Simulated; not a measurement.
# CoMn, revPBE: a self-consistent calculation at fixed positions

Program: an electronic-structure code (development build), plane waves with its own PAW datasets. The cell is a known structure type with other elements put in, at an estimated volume. It was generated, and needn't be a real material.

## Input

Lengths are in Å, energies in eV and positions fractional. Keys for the starting density, mixing and convergence are left out.

```yaml
crystal:
  lattice:
    - [2.96109159, 0.0, 0.0]
    - [0.0, 2.96109159, 0.0]
    - [0.0, 0.0, 2.96109159]
  atoms:
    - { symbol: Co, position: [0.0, 0.0, 0.0], spin: 1.67, spin_axis: [0.73391, 0.66385, 0.1438] }
    - { symbol: Mn, position: [0.5, 0.5, 0.5], spin: 2.5, spin_axis: [0.14696, -0.08259, 0.98569] }
kpoints:
  mp_grid: { grid: [6, 6, 6], shift: [0.0, 0.0, 0.0] }
magnetization:
  noncollinear: true
  spin_orbit: false
scf:
  occupations: { method: fermi_dirac, width: 0.067 }
hamiltonian:
  pseudopotentials: { kind: paw }
  xc: revpbe
basis:
  ecutwfc: 420
```

## Result

The moments were held by a constraint that the input above leaves out: spin_locking {"lock_directions": true}.

- Free energy: -9031.6122 eV per cell, -4515.8061 eV per atom (its zero depends on the PAW datasets)
- Energy extrapolated to zero smearing: -9031.5972 eV per cell
- Valence electrons: 32
- k-points at the start of the run: 20
- Spin: spinor wavefunctions
- Total spin moment of the cell: about (1.4, 0.5, 3.4) μB

Electrons near each atom are the smooth valence density's integral over a sphere (radii in Å: Co 1.39, Mn 1.40). The spheres may overlap, only waves up to 11 Å⁻¹ are summed, and the values aren't ionic charges. The spin moments are the program's own, under a smooth weight round each atom that overlaps its neighbours', so an atom can show some of a neighbour's spin and they needn't add up to the total.

| Atom | Electrons | Spin moment (x, y, z), μB |
|---|---|---|
| Co 1 | 16.72 | 0.90, 0.80, 0.25 |
| Mn 2 | 14.61 | 0.45, -0.25, 3.00 |

Long-wave Fourier components of the smooth valence density, as its integral over the cell times exp(-iG·r), in electrons:

| h k l | d, Å | Re | Im |
|---|---|---|---|
| 0 0 1 | 2.961 | 2.22 | 0.00 |
| 0 1 0 | 2.961 | 2.22 | 0.00 |
| 1 0 0 | 2.961 | 2.22 | 0.00 |
| 0 1 1 | 2.094 | 17.7 | 0.00 |
| 0 1 -1 | 2.094 | 17.7 | 0.00 |
| 1 0 1 | 2.094 | 17.7 | 0.00 |
| 1 0 -1 | 2.094 | 17.7 | 0.00 |
| 1 1 0 | 2.094 | 17.7 | 0.00 |
| 1 -1 0 | 2.094 | 17.7 | 0.00 |
| 1 1 1 | 1.710 | 1.93 | 0.00 |
| 1 1 -1 | 1.710 | 1.93 | 0.00 |
| 1 -1 1 | 1.710 | 1.93 | 0.00 |
| 1 -1 -1 | 1.710 | 1.93 | 0.00 |
| 0 0 2 | 1.480 | 12.1 | 0.00 |
